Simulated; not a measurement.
# Os2Zn, PBE +U with spin-orbit coupling: a self-consistent calculation at fixed positions

Program: an electronic-structure code (development build), plane waves with its own PAW datasets. The cell is a crystal's, with a point defect. It was generated, and needn't be a real material.

## Input

Lengths are in Å, energies in eV and positions fractional. Keys for the starting density, mixing and convergence are left out.

```yaml
crystal:
  lattice:
    - [1.973412, 3.324881, -0.016579]
    - [-2.025336, 3.354859, -0.022985]
    - [0.010328, -0.036824, 6.215883]
  atoms:
    - { symbol: Os, position: [0.335241, 0.315204, 0.422434], spin: 2, spin_axis: [0.00166, -0.00592, 0.99998] }
    - { symbol: Os, position: [0.690498, 0.643277, 0.903744], spin: 2, spin_axis: [0.00166, -0.00592, 0.99998] }
    - { symbol: Zn, position: [0.679997, 0.660568, 0.506167] }
kpoints:
  mp_grid: { grid: [5, 5, 3], shift: [0.0, 0.5, 0.0] }
magnetization:
  noncollinear: true
  spin_orbit: true
scf:
  occupations: { method: gaussian, width: 0.0179 }
hamiltonian:
  pseudopotentials: { kind: paw_fr }
  xc: pbe
  hubbard:
    projectors: all-electron-ortho-atomic
    sites: [{ species: Os, l: d, u_eff: 0.71 }]
basis:
  ecutwfc: 420
```

## Result

- Free energy: -26134.9285 eV per cell, -8711.6428 eV per atom (its zero depends on the PAW datasets)
- Energy extrapolated to zero smearing: -26134.9284 eV per cell
- Valence electrons: 44
- k-points at the start of the run: 75
- Spin: spinor wavefunctions
- Total spin moment of the cell: about (4.3, 0.9, 1.1) μB

Electrons near each atom are the smooth valence density's integral over a sphere (radii in Å: Os 1.40, Zn 1.40). The spheres may overlap, only waves up to 11 Å⁻¹ are summed, and the values aren't ionic charges. The spin moments are the program's own, under a smooth weight round each atom that overlaps its neighbours', so an atom can show some of a neighbour's spin and they needn't add up to the total.

| Atom | Electrons | Spin moment (x, y, z), μB |
|---|---|---|
| Os 1 | 14.58 | 1.26, 0.21, 0.17 |
| Os 2 | 14.09 | 1.87, 0.43, 0.60 |
| Zn 3 | 12.03 | 0.13, 0.03, 0.02 |

Eigenvalues of the Hubbard occupation matrices (spin and orbital together):

- Os 1 5d: 0.27 0.33 0.64 0.67 0.76 0.88 0.89 0.92 0.96 0.96
- Os 2 5d: 0.10 0.19 0.21 0.67 0.73 0.94 0.97 0.98 0.98 0.99

Long-wave Fourier components of the smooth valence density, as its integral over the cell times exp(-iG·r), in electrons:

| h k l | d, Å | Re | Im |
|---|---|---|---|
| 0 0 1 | 6.215 | -11.8 | 1.81 |
| 0 1 0 | 3.454 | -15.2 | 6.22 |
| 1 0 0 | 3.408 | -12.7 | 8.79 |
| 1 1 0 | 3.339 | -15.6 | -7.96 |
| 0 0 2 | 3.108 | 17.1 | 15.7 |
| 0 1 -1 | 3.030 | 11.3 | 7.78 |
| 0 1 1 | 3.008 | -5.07 | 4.30 |
| 1 0 -1 | 2.992 | 13.6 | 5.97 |
| 1 0 1 | 2.984 | -3.72 | 6.20 |
| 1 1 -1 | 2.956 | -2.51 | -5.30 |
| 1 1 1 | 2.927 | 13.3 | -5.82 |
| 0 1 -2 | 2.320 | -7.33 | 10.1 |
| 0 1 2 | 2.300 | -6.02 | -1.32 |
| 1 0 -2 | 2.300 | -5.17 | 10.1 |

This state isn't known to be the ground state.
